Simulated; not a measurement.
# Mn2O6Ca2, PBE: a self-consistent calculation at fixed positions

Program: an electronic-structure code (development build), plane waves with its own PAW datasets. The cell is a known structure type with other elements put in, at an estimated volume. It was generated, and needn't be a real material.

## Input

Lengths are in Å, energies in eV and positions fractional. Keys for the starting density, mixing and convergence are left out.

```yaml
crystal:
  lattice:
    - [0.0, 3.72047764, 3.72047764]
    - [3.72047764, 0.0, 3.72047764]
    - [3.72047764, 3.72047764, 0.0]
  atoms:
    - { symbol: Mn, position: [0.0, 0.0, 0.0], spin: 4.5 }
    - { symbol: Mn, position: [0.5, 0.5, 0.5], spin: 4.5 }
    - { symbol: O, position: [0.75, 0.25, 0.25] }
    - { symbol: O, position: [0.25, 0.75, 0.75] }
    - { symbol: O, position: [0.25, 0.75, 0.25] }
    - { symbol: O, position: [0.75, 0.25, 0.75] }
    - { symbol: O, position: [0.25, 0.25, 0.75] }
    - { symbol: O, position: [0.75, 0.75, 0.25] }
    - { symbol: Ca, position: [0.25, 0.25, 0.25] }
    - { symbol: Ca, position: [0.75, 0.75, 0.75] }
kpoints:
  mp_grid: { grid: [4, 4, 4], shift: [0.0, 0.0, 0.0] }
magnetization:
  spin_polarized: true
scf:
  occupations: { method: fermi_dirac, width: 0.0296 }
hamiltonian:
  pseudopotentials: { kind: paw }
  xc: pbe
basis:
  ecutwfc: 420
```

## Result

- Free energy: -14843.5831 eV per cell, -1484.3583 eV per atom (its zero depends on the PAW datasets)
- Energy extrapolated to zero smearing: -14843.5831 eV per cell
- Valence electrons: 86
- k-points at the start of the run: 36 (the crystal's symmetry wasn't imposed)
- Spin: collinear
- Total spin moment of the cell: about 0.0 μB

Electrons near each atom are the smooth valence density's integral over a sphere (radii in Å: Mn 1.40, O 0.95, Ca 1.40). The spheres may overlap, only waves up to 11 Å⁻¹ are summed, and the values aren't ionic charges. The spin moments are the program's own, from other spheres that don't overlap.

| Atom | Electrons | Spin moment, μB |
|---|---|---|
| Mn 1 | 16.29 | -2.18 |
| Mn 2 | 16.29 | 2.18 |
| O 3 | 5.76 | 0.00 |
| O 4 | 5.76 | 0.00 |
| O 5 | 5.76 | 0.00 |
| O 6 | 5.76 | 0.00 |
| O 7 | 5.76 | 0.00 |
| O 8 | 5.76 | 0.00 |
| Ca 9 | 8.45 | 0.00 |
| Ca 10 | 8.45 | 0.00 |

Long-wave Fourier components of the smooth valence density, as its integral over the cell times exp(-iG·r), in electrons:

| h k l | d, Å | Re | Im |
|---|---|---|---|
| 0 1 1 | 3.720 | 19.6 | 0.00 |
| 1 0 1 | 3.720 | 19.6 | 0.00 |
| 1 1 0 | 3.720 | 19.6 | 0.00 |
| 0 1 -1 | 2.631 | 20.4 | 0.00 |
| 1 0 -1 | 2.631 | 20.4 | 0.00 |
| 1 1 2 | 2.631 | 20.4 | 0.00 |
| 1 -1 0 | 2.631 | 20.4 | 0.00 |
| 1 2 1 | 2.631 | 20.4 | 0.00 |
| 2 1 1 | 2.631 | 20.4 | 0.00 |
| 0 0 2 | 2.148 | -12.0 | 0.00 |
| 0 2 0 | 2.148 | -12.0 | 0.00 |
| 2 0 0 | 2.148 | -12.0 | 0.00 |
| 2 2 2 | 2.148 | -12.0 | 0.00 |
| 0 2 2 | 1.860 | 36.3 | 0.00 |

This state isn't known to be the ground state.
